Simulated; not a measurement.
# La2Al8Co2, PBE: a self-consistent calculation at fixed positions

Program: an electronic-structure code (development build), plane waves with its own PAW datasets. The cell matches entry 1529171 of the Crystallography Open Database, at 0.991 times its volume per atom.

## Input

Lengths are in Å, energies in eV and positions fractional. Keys for the starting density, mixing and convergence are left out.

```yaml
crystal:
  lattice:
    - [7.678883, 0.0, 0.0]
    - [0.0, 4.070276, 0.0]
    - [0.0, 0.0, 7.00283]
  atoms:
    - { symbol: La, position: [0.25, 0.0, 0.388] }
    - { symbol: La, position: [0.75, 0.0, 0.612] }
    - { symbol: Al, position: [0.0, 0.0, 0.0] }
    - { symbol: Al, position: [0.5, 0.0, 0.0] }
    - { symbol: Al, position: [0.25, 0.5, 0.022] }
    - { symbol: Al, position: [0.75, 0.5, 0.978] }
    - { symbol: Co, position: [0.25, 0.0, 0.813] }
    - { symbol: Co, position: [0.75, 0.0, 0.187] }
    - { symbol: Al, position: [0.061, 0.5, 0.708] }
    - { symbol: Al, position: [0.439, 0.5, 0.708] }
    - { symbol: Al, position: [0.561, 0.5, 0.292] }
    - { symbol: Al, position: [0.939, 0.5, 0.292] }
kpoints:
  mp_grid: { grid: [3, 5, 3], shift: [0.0, 0.5, 0.5] }
magnetization:
  spin_polarized: false
scf:
  occupations: { method: fermi_dirac }
  lower_state_search: "off"
hamiltonian:
  pseudopotentials: { kind: paw }
  xc: pbe
basis:
  ecutwfc: 420
```

## Result

- Free energy: -27058.4890 eV per cell, -2254.8741 eV per atom (its zero depends on the PAW datasets)
- Energy extrapolated to zero smearing: -27058.4242 eV per cell
- Valence electrons: 80
- k-points at the start of the run: 12
- Spin: not polarised

Electrons near each atom are the smooth valence density's integral over a sphere (radii in Å: La 1.40, Al 1.40, Co 1.39). The spheres may overlap, only waves up to 11 Å⁻¹ are summed, and the values aren't ionic charges.

| Atom | Electrons |
|---|---|
| La 1 | 8.27 |
| La 2 | 8.27 |
| Al 3 | 2.36 |
| Al 4 | 2.36 |
| Al 5 | 2.30 |
| Al 6 | 2.30 |
| Co 7 | 17.03 |
| Co 8 | 17.03 |
| Al 9 | 2.15 |
| Al 10 | 2.15 |
| Al 11 | 2.15 |
| Al 12 | 2.15 |

Long-wave Fourier components of the smooth valence density, as its integral over the cell times exp(-iG·r), in electrons:

| h k l | d, Å | Re | Im |
|---|---|---|---|
| 0 0 1 | 7.003 | 5.42 | 0.00 |
| 1 0 1 | 5.174 | 20.6 | 0.00 |
| 1 0 -1 | 5.174 | -20.6 | 0.00 |
| 0 1 0 | 4.070 | 35.9 | 0.00 |
| 2 0 0 | 3.839 | -36.5 | 0.00 |
| 0 1 1 | 3.519 | 3.73 | 0.00 |
| 0 1 -1 | 3.519 | 3.73 | 0.00 |
| 0 0 2 | 3.501 | -17.2 | 0.00 |
| 2 0 1 | 3.367 | -3.66 | 0.00 |
| 2 0 -1 | 3.367 | -3.66 | 0.00 |
| 1 1 1 | 3.199 | 17.7 | 0.00 |
| 1 1 -1 | 3.199 | -17.7 | 0.00 |
| 1 -1 1 | 3.199 | 17.7 | 0.00 |
| 1 -1 -1 | 3.199 | -17.7 | 0.00 |

This state isn't known to be the ground state.
